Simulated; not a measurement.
# Sc6Sb2Fe, PBE: a self-consistent calculation at fixed positions

Program: an electronic-structure code (development build), plane waves with its own PAW datasets. The cell is strained, with displaced atoms. It was generated, and needn't be a real material.

## Input

Lengths are in Å, energies in eV and positions fractional. Keys for the starting density, mixing and convergence are left out.

```yaml
crystal:
  lattice:
    - [3.739784, 6.484281, -0.007212]
    - [-3.737717, 6.483088, 0.001345]
    - [-0.00444, -0.001758, 3.875789]
  atoms:
    - { symbol: Sc, position: [0.243001, 0.765929, 0.051279] }
    - { symbol: Sc, position: [0.717362, 0.984872, 0.027117] }
    - { symbol: Sc, position: [0.04091, 0.204575, 0.071712] }
    - { symbol: Sb, position: [0.338042, 0.336101, 0.981994] }
    - { symbol: Sb, position: [0.648342, 0.67968, 0.969773] }
    - { symbol: Sc, position: [0.610583, 0.380906, 0.466449] }
    - { symbol: Sc, position: [0.439701, 0.963664, 0.537167] }
    - { symbol: Sc, position: [0.965739, 0.646234, 0.525692] }
    - { symbol: Fe, position: [0.003052, 0.996621, 0.505187] }
kpoints:
  mp_grid: { grid: [3, 3, 5], shift: [0.5, 0.5, 0.5] }
magnetization:
  spin_polarized: false
scf:
  occupations: { method: fermi_dirac }
  lower_state_search: "off"
hamiltonian:
  pseudopotentials: { kind: paw }
  xc: pbe
basis:
  ecutwfc: 420
```

## Result

- Free energy: -30267.2586 eV per cell, -3363.0287 eV per atom (its zero depends on the PAW datasets)
- Energy extrapolated to zero smearing: -30267.0999 eV per cell
- Valence electrons: 112
- k-points at the start of the run: 23
- Spin: not polarised

Electrons near each atom are the smooth valence density's integral over a sphere (radii in Å: Sc 1.40, Sb 1.40, Fe 1.40). The spheres may overlap, only waves up to 11 Å⁻¹ are summed, and the values aren't ionic charges.

| Atom | Electrons |
|---|---|
| Sc 1 | 9.74 |
| Sc 2 | 9.81 |
| Sc 3 | 9.67 |
| Sb 4 | 13.37 |
| Sb 5 | 13.54 |
| Sc 6 | 9.50 |
| Sc 7 | 9.77 |
| Sc 8 | 9.56 |
| Fe 9 | 15.76 |

Long-wave Fourier components of the smooth valence density, as its integral over the cell times exp(-iG·r), in electrons:

| h k l | d, Å | Re | Im |
|---|---|---|---|
| 1 1 0 | 6.484 | 4.04 | 0.40 |
| 1 0 0 | 6.479 | 0.92 | 1.08 |
| 0 1 0 | 6.477 | 12.2 | 5.48 |
| 0 0 1 | 3.876 | 7.27 | -1.98 |
| 2 1 0 | 3.743 | 16.9 | -3.78 |
| 1 2 0 | 3.742 | 14.3 | -7.31 |
| 1 -1 0 | 3.739 | 19.6 | -1.05 |
| 1 0 -1 | 3.330 | -12.2 | -1.67 |
| 1 1 -1 | 3.328 | -11.4 | 5.73 |
| 0 1 1 | 3.328 | -13.1 | -2.35 |
| 1 1 1 | 3.325 | -13.4 | -7.42 |
| 0 1 -1 | 3.324 | -6.00 | 0.22 |
| 1 0 1 | 3.322 | -14.2 | -8.43 |
| 2 2 0 | 3.242 | 5.67 | -4.43 |

This state isn't known to be the ground state.
